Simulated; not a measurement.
# Tl3Se3AsPt4N2Ga6, a composed functional: a self-consistent calculation at fixed positions

Program: an electronic-structure code (development build), plane waves with its own PAW datasets. The cell is a stack of two films. It was generated, and needn't be a real material.

## Input

Lengths are in Å, energies in eV and positions fractional. Keys for the starting density, mixing and convergence are left out.

```yaml
crystal:
  lattice:
    - [5.917426, -0.001316, -0.035805]
    - [-2.291249, 6.047633, -0.046601]
    - [-0.065417, -0.108297, 10.550223]
  atoms:
    - { symbol: Tl, position: [0.628984, 0.680091, 0.14681] }
    - { symbol: Tl, position: [0.443647, 0.130554, 0.33911] }
    - { symbol: Tl, position: [0.996783, 0.347152, 0.172699] }
    - { symbol: Se, position: [0.866157, 0.988736, 0.398409] }
    - { symbol: Se, position: [0.12126, 0.828063, 0.08184] }
    - { symbol: Se, position: [0.245264, 0.584485, 0.366175] }
    - { symbol: As, position: [0.924276, 0.640294, 0.416771] }
    - { symbol: Pt, position: [0.121209, 0.830099, 0.69301] }
    - { symbol: Pt, position: [0.341928, 0.489873, 0.771479] }
    - { symbol: Pt, position: [0.560234, 0.008312, 0.929936] }
    - { symbol: Pt, position: [0.897241, 0.353792, 0.576256] }
    - { symbol: "N", position: [0.283918, 0.780905, 0.853076] }
    - { symbol: "N", position: [0.225387, 0.606535, 0.627194] }
    - { symbol: Ga, position: [0.783393, 0.766716, 0.857846] }
    - { symbol: Ga, position: [0.719297, 0.614685, 0.658176] }
    - { symbol: Ga, position: [0.15687, 0.181216, 0.58169] }
    - { symbol: Ga, position: [0.32434, 0.172126, 0.883517] }
    - { symbol: Ga, position: [0.921446, 0.352481, 0.815953] }
    - { symbol: Ga, position: [0.599235, 0.998648, 0.647894] }
kpoints:
  mp_grid: { grid: [3, 3, 2], shift: [0.0, 0.0, 0.5] }
magnetization:
  spin_polarized: false
scf:
  occupations: { method: gaussian, width: 0.0531 }
  lower_state_search: "off"
hamiltonian:
  pseudopotentials: { kind: paw }
  xc: { exchange: r2scan, correlation: pbesol }
basis:
  ecutwfc: 500
```

## Result

- Free energy: -129477.7694 eV per cell, -6814.6194 eV per atom (its zero depends on the PAW datasets)
- Energy extrapolated to zero smearing: -129477.7661 eV per cell
- Valence electrons: 262
- k-points at the start of the run: 9
- Spin: not polarised

Electrons near each atom are the smooth valence density's integral over a sphere (radii in Å: Tl 1.40, Se 1.40, As 1.40, Pt 1.40, N 1.02, Ga 1.40). The spheres may overlap, only waves up to 11 Å⁻¹ are summed, and the values aren't ionic charges.

| Atom | Electrons |
|---|---|
| Tl 1 | 11.21 |
| Tl 2 | 11.19 |
| Tl 3 | 11.27 |
| Se 4 | 15.13 |
| Se 5 | 14.92 |
| Se 6 | 15.31 |
| As 7 | 14.45 |
| Pt 8 | 17.64 |
| Pt 9 | 17.50 |
| Pt 10 | 17.46 |
| Pt 11 | 17.52 |
| N 12 | 4.89 |
| N 13 | 5.06 |
| Ga 14 | 12.18 |
| Ga 15 | 12.60 |
| Ga 16 | 12.41 |
| Ga 17 | 12.61 |
| Ga 18 | 12.09 |
| Ga 19 | 11.93 |

Long-wave Fourier components of the smooth valence density, as its integral over the cell times exp(-iG·r), in electrons:

| h k l | d, Å | Re | Im |
|---|---|---|---|
| 0 0 1 | 10.548 | -22.0 | 45.6 |
| 0 1 0 | 6.046 | -0.34 | 20.2 |
| 1 0 0 | 5.532 | 27.6 | -5.60 |
| 0 1 -1 | 5.292 | 11.9 | 9.94 |
| 0 0 2 | 5.274 | -16.6 | 10.1 |
| 0 1 1 | 5.200 | 20.8 | 8.01 |
| 1 -1 0 | 5.075 | -16.7 | 2.80 |
| 1 0 -1 | 4.937 | -31.3 | 2.04 |
| 1 0 1 | 4.862 | -26.5 | -15.7 |
| 1 -1 -1 | 4.574 | 0.24 | -7.57 |
| 1 -1 1 | 4.573 | 3.00 | -7.59 |
| 0 1 -2 | 4.015 | 20.2 | -16.9 |
| 0 1 2 | 3.935 | 27.8 | 4.24 |
| 1 0 -2 | 3.853 | 6.50 | 29.1 |

This state isn't known to be the ground state.
